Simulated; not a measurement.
# CsZn4P3, PBE: a self-consistent calculation at fixed positions

Program: an electronic-structure code (development build), plane waves with its own PAW datasets. The cell is a known structure type with other elements put in, then strained and with its atoms displaced. It was generated, and needn't be a real material.

## Input

Lengths are in Å, energies in eV and positions fractional. Keys for the starting density, mixing and convergence are left out.

```yaml
crystal:
  lattice:
    - [4.158215, -0.014028, -0.003326]
    - [-2.091256, 3.518229, -0.001219]
    - [-0.001268, -2.350181, 10.987049]
  atoms:
    - { symbol: Cs, position: [0.42991, 0.987105, 0.490408] }
    - { symbol: Zn, position: [0.313892, 0.600473, 0.910811] }
    - { symbol: Zn, position: [0.752204, 0.409094, 0.086259] }
    - { symbol: Zn, position: [0.021497, 0.138929, 0.244761] }
    - { symbol: Zn, position: [0.959781, 0.81878, 0.735416] }
    - { symbol: P, position: [0.296714, 0.48646, 0.700899] }
    - { symbol: P, position: [0.819594, 0.562962, 0.283104] }
    - { symbol: P, position: [0.963548, 0.004654, 0.999733] }
kpoints:
  mp_grid: { grid: [5, 5, 2], shift: [0.0, 0.5, 0.5] }
magnetization:
  spin_polarized: false
scf:
  occupations: { method: fermi_dirac }
  lower_state_search: "off"
hamiltonian:
  pseudopotentials: { kind: paw }
  xc: pbe
basis:
  ecutwfc: 420
```

## Result

- Free energy: -21214.8792 eV per cell, -2651.8599 eV per atom (its zero depends on the PAW datasets)
- Energy extrapolated to zero smearing: -21214.8770 eV per cell
- Valence electrons: 72
- k-points at the start of the run: 25
- Spin: not polarised

Electrons near each atom are the smooth valence density's integral over a sphere (radii in Å: Cs 1.40, Zn 1.40, P 1.39). The spheres may overlap, only waves up to 11 Å⁻¹ are summed, and the values aren't ionic charges.

| Atom | Electrons |
|---|---|
| Cs 1 | 6.77 |
| Zn 2 | 11.36 |
| Zn 3 | 11.54 |
| Zn 4 | 11.50 |
| Zn 5 | 11.34 |
| P 6 | 4.68 |
| P 7 | 4.89 |
| P 8 | 4.64 |

Long-wave Fourier components of the smooth valence density, as its integral over the cell times exp(-iG·r), in electrons:

| h k l | d, Å | Re | Im |
|---|---|---|---|
| 0 0 1 | 10.985 | 13.2 | -0.46 |
| 0 0 2 | 5.493 | -8.11 | -2.34 |
| 0 0 3 | 3.662 | 2.21 | 0.10 |
| 1 -1 0 | 3.568 | 4.88 | -0.60 |
| 1 0 0 | 3.546 | 13.5 | 0.51 |
| 1 -1 1 | 3.506 | -0.77 | 5.38 |
| 0 1 -1 | 3.492 | 6.19 | 1.13 |
| 1 0 -1 | 3.488 | -7.44 | 6.58 |
| 0 1 0 | 3.433 | -3.70 | 2.68 |
| 1 -1 -1 | 3.291 | -1.06 | 1.91 |
| 1 0 1 | 3.271 | 11.3 | -0.78 |
| 0 1 -2 | 3.232 | 1.69 | -1.44 |
| 1 -1 2 | 3.151 | -29.2 | 1.04 |
| 1 0 -2 | 3.140 | -32.8 | 3.56 |

This state isn't known to be the ground state.
